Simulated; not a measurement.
# Ho2In2Ag4, a composed functional: a self-consistent calculation at fixed positions

Program: an electronic-structure code (development build), plane waves with its own PAW datasets. The cell is a slab in vacuum. It was generated, and needn't be a real material.

## Input

Lengths are in Å, energies in eV and positions fractional. Keys for the starting density, mixing and convergence are left out.

```yaml
crystal:
  lattice:
    - [5.101227, 0.0, 0.0]
    - [2.508051, 4.405174, 0.0]
    - [0.0, 0.0, 15.072902]
  atoms:
    - { symbol: Ho, position: [0.062984, 0.069246, 0.027244] }
    - { symbol: Ho, position: [0.434184, 0.382765, 0.315225] }
    - { symbol: In, position: [0.718314, 0.728024, 0.16365] }
    - { symbol: In, position: [0.054336, 0.093914, 0.455069] }
    - { symbol: Ag, position: [0.332409, 0.351668, 0.097097] }
    - { symbol: Ag, position: [0.660049, 0.8163, 0.362141] }
    - { symbol: Ag, position: [0.026128, 0.038503, 0.251224] }
    - { symbol: Ag, position: [0.395989, 0.407834, 0.488136] }
kpoints:
  mp_grid: { grid: [4, 4, 1], shift: [0.5, 0.5, 0.0] }
magnetization:
  spin_polarized: false
scf:
  occupations: { method: fermi_dirac, width: 0.0113 }
  lower_state_search: "off"
hamiltonian:
  pseudopotentials: { kind: paw }
  xc: { exchange: { slater: 0.33, b88: 0.67 }, correlation: pbe }
basis:
  ecutwfc: 420
```

## Result

- Free energy: -63735.6032 eV per cell, -7966.9504 eV per atom (its zero depends on the PAW datasets)
- Energy extrapolated to zero smearing: -63735.5548 eV per cell
- Valence electrons: 144
- k-points at the start of the run: 8
- Spin: not polarised

Electrons near each atom are the smooth valence density's integral over a sphere (radii in Å: Ho 1.40, In 1.40, Ag 1.40). The spheres may overlap, only waves up to 11 Å⁻¹ are summed, and the values aren't ionic charges.

| Atom | Electrons |
|---|---|
| Ho 1 | 18.90 |
| Ho 2 | 19.06 |
| In 3 | 11.37 |
| In 4 | 11.34 |
| Ag 5 | 18.06 |
| Ag 6 | 18.06 |
| Ag 7 | 18.02 |
| Ag 8 | 18.02 |

Long-wave Fourier components of the smooth valence density, as its integral over the cell times exp(-iG·r), in electrons:

| h k l | d, Å | Re | Im |
|---|---|---|---|
| 0 0 1 | 15.073 | -9.19 | -81.7 |
| 0 0 2 | 7.537 | 12.5 | 7.05 |
| 0 0 3 | 5.024 | 8.64 | -22.9 |
| 1 0 0 | 4.433 | -5.77 | -19.0 |
| 0 1 0 | 4.405 | 8.56 | -24.3 |
| 1 1 0 | 4.396 | 12.2 | 12.3 |
| 1 0 1 | 4.253 | 21.3 | 0.98 |
| 1 0 -1 | 4.253 | 23.1 | -12.3 |
| 0 1 1 | 4.228 | 6.81 | -9.10 |
| 0 1 -1 | 4.228 | 17.4 | 2.84 |
| 1 1 1 | 4.220 | 5.56 | -14.6 |
| 1 1 -1 | 4.220 | -10.5 | -12.1 |
| 1 0 2 | 3.821 | -6.50 | -32.5 |
| 1 0 -2 | 3.821 | 14.8 | -9.08 |

This state isn't known to be the ground state.
